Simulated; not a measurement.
# Y2Pt4, r2SCAN: a self-consistent calculation at fixed positions

Program: an electronic-structure code (development build), plane waves with its own PAW datasets. The cell is a slab in vacuum. It was generated, and needn't be a real material.

## Input

Lengths are in Å, energies in eV and positions fractional. Keys for the starting density, mixing and convergence are left out.

```yaml
crystal:
  lattice:
    - [5.3104, 0.0, 0.0]
    - [2.675428, -4.617836, 0.0]
    - [0.0, 0.0, 13.241587]
  atoms:
    - { symbol: "Y", position: [0.183135, 0.197175, 0.182252] }
    - { symbol: "Y", position: [0.520328, 0.520152, 0.270723] }
    - { symbol: Pt, position: [0.684317, 0.68429, 0.058343] }
    - { symbol: Pt, position: [0.184357, 0.695794, 0.057397] }
    - { symbol: Pt, position: [0.687674, 0.186883, 0.059162] }
    - { symbol: Pt, position: [0.853581, 0.850127, 0.226787] }
kpoints:
  mp_grid: { grid: [4, 4, 1], shift: [0.5, 0.0, 0.0] }
magnetization:
  spin_polarized: false
scf:
  occupations: { method: fermi_dirac, width: 0.025 }
  lower_state_search: "off"
hamiltonian:
  pseudopotentials: { kind: paw }
  xc: r2scan
basis:
  ecutwfc: 500
```

## Result

- Free energy: -57867.9062 eV per cell, -9644.6510 eV per atom (its zero depends on the PAW datasets)
- Energy extrapolated to zero smearing: -57867.9003 eV per cell
- Valence electrons: 94
- k-points at the start of the run: 8
- Spin: not polarised

Electrons near each atom are the smooth valence density's integral over a sphere (radii in Å: Y 1.40, Pt 1.40). The spheres may overlap, only waves up to 11 Å⁻¹ are summed, and the values aren't ionic charges.

| Atom | Electrons |
|---|---|
| Y 1 | 8.79 |
| Y 2 | 8.73 |
| Pt 3 | 17.04 |
| Pt 4 | 17.04 |
| Pt 5 | 17.04 |
| Pt 6 | 16.97 |

Long-wave Fourier components of the smooth valence density, as its integral over the cell times exp(-iG·r), in electrons:

| h k l | d, Å | Re | Im |
|---|---|---|---|
| 0 0 1 | 13.242 | 54.6 | -56.0 |
| 0 0 2 | 6.621 | 5.70 | -41.6 |
| 0 1 0 | 4.618 | -1.37 | 19.0 |
| 1 1 0 | 4.612 | 8.35 | 16.4 |
| 1 0 0 | 4.595 | -0.94 | 18.9 |
| 0 0 3 | 4.414 | 8.83 | -16.0 |
| 0 1 1 | 4.360 | 8.92 | 9.28 |
| 0 1 -1 | 4.360 | -12.3 | 12.5 |
| 1 1 1 | 4.356 | 16.8 | 6.74 |
| 1 1 -1 | 4.356 | -4.08 | 10.5 |
| 1 0 1 | 4.341 | 9.03 | 8.59 |
| 1 0 -1 | 4.341 | -12.6 | 12.9 |
| 0 1 2 | 3.788 | 0.14 | 0.03 |
| 0 1 -2 | 3.788 | -11.9 | 4.51 |

This state isn't known to be the ground state.
